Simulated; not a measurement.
# PbTiO3, CAM-B3LYP: a self-consistent calculation at fixed positions

Program: an electronic-structure code (development build), plane waves with its own PAW datasets. The cell matches entry 9011191 of the Crystallography Open Database, at 0.993 times its volume per atom.

## Input

Lengths are in Å, energies in eV and positions fractional. Keys for the starting density, mixing and convergence are left out.

```yaml
crystal:
  lattice:
    - [3.88922199, 0.0, 0.0]
    - [0.0, 3.88922199, 0.0]
    - [0.0, 0.0, 4.15654989]
  atoms:
    - { symbol: Pb, position: [0.0, 0.0, 0.0] }
    - { symbol: Ti, position: [0.5, 0.5, 0.541] }
    - { symbol: O, position: [0.5, 0.5, 0.1148] }
    - { symbol: O, position: [0.5, 0.0, 0.6208] }
    - { symbol: O, position: [0.0, 0.5, 0.6208] }
kpoints:
  mp_grid: { grid: [2, 2, 2], shift: [0, 0, 0] }
magnetization:
  spin_polarized: true
scf:
  occupations: { method: fermi_dirac, width: 0.0109 }
hamiltonian:
  pseudopotentials: { kind: paw }
  xc: cam_b3lyp
basis:
  ecutwfc: 420
```

## Result

The hybrid ran on the mesh above. Its free energy and density were then corrected to a 5×5×4 mesh, by adding the change that a BLYP run showed between the two meshes.

- Free energy: -16157.4339 eV per cell, -3231.4868 eV per atom (its zero depends on the PAW datasets)
- Valence electrons: 44
- k-points at the start of the run: 6
- Spin: collinear, with every site's spin moment under 0.01 μB

Electrons near each atom are the smooth valence density's integral over a sphere (radii in Å: Pb 1.40, Ti 1.40, O 0.95). The spheres may overlap, only waves up to 11 Å⁻¹ are summed, and the values aren't ionic charges.

| Atom | Electrons |
|---|---|
| Pb 1 | 11.82 |
| Ti 2 | 11.95 |
| O 3 | 5.75 |
| O 4 | 5.78 |
| O 5 | 5.78 |

Long-wave Fourier components of the smooth valence density, as its integral over the cell times exp(-iG·r), in electrons:

| h k l | d, Å | Re | Im |
|---|---|---|---|
| 0 0 1 | 4.157 | -2.49 | 5.91 |
| 0 1 0 | 3.889 | -4.30 | 0.00 |
| 1 0 0 | 3.889 | -4.30 | 0.00 |
| 0 1 1 | 2.840 | 10.3 | 1.15 |
| 0 1 -1 | 2.840 | 10.3 | -1.15 |
| 1 0 1 | 2.840 | 10.3 | 1.15 |
| 1 0 -1 | 2.840 | 10.3 | -1.15 |
| 1 1 0 | 2.750 | 9.08 | 0.00 |
| 1 -1 0 | 2.750 | 9.08 | 0.00 |
| 1 1 1 | 2.293 | 8.00 | -6.05 |
| 1 1 -1 | 2.293 | 8.00 | 6.05 |
| 1 -1 1 | 2.293 | 8.00 | -6.05 |
| 1 -1 -1 | 2.293 | 8.00 | 6.05 |
| 0 0 2 | 2.078 | 9.62 | -12.1 |

This state isn't known to be the ground state. A hybrid can settle in a wrong state on a partly filled d or f shell, so these values are doubtful.
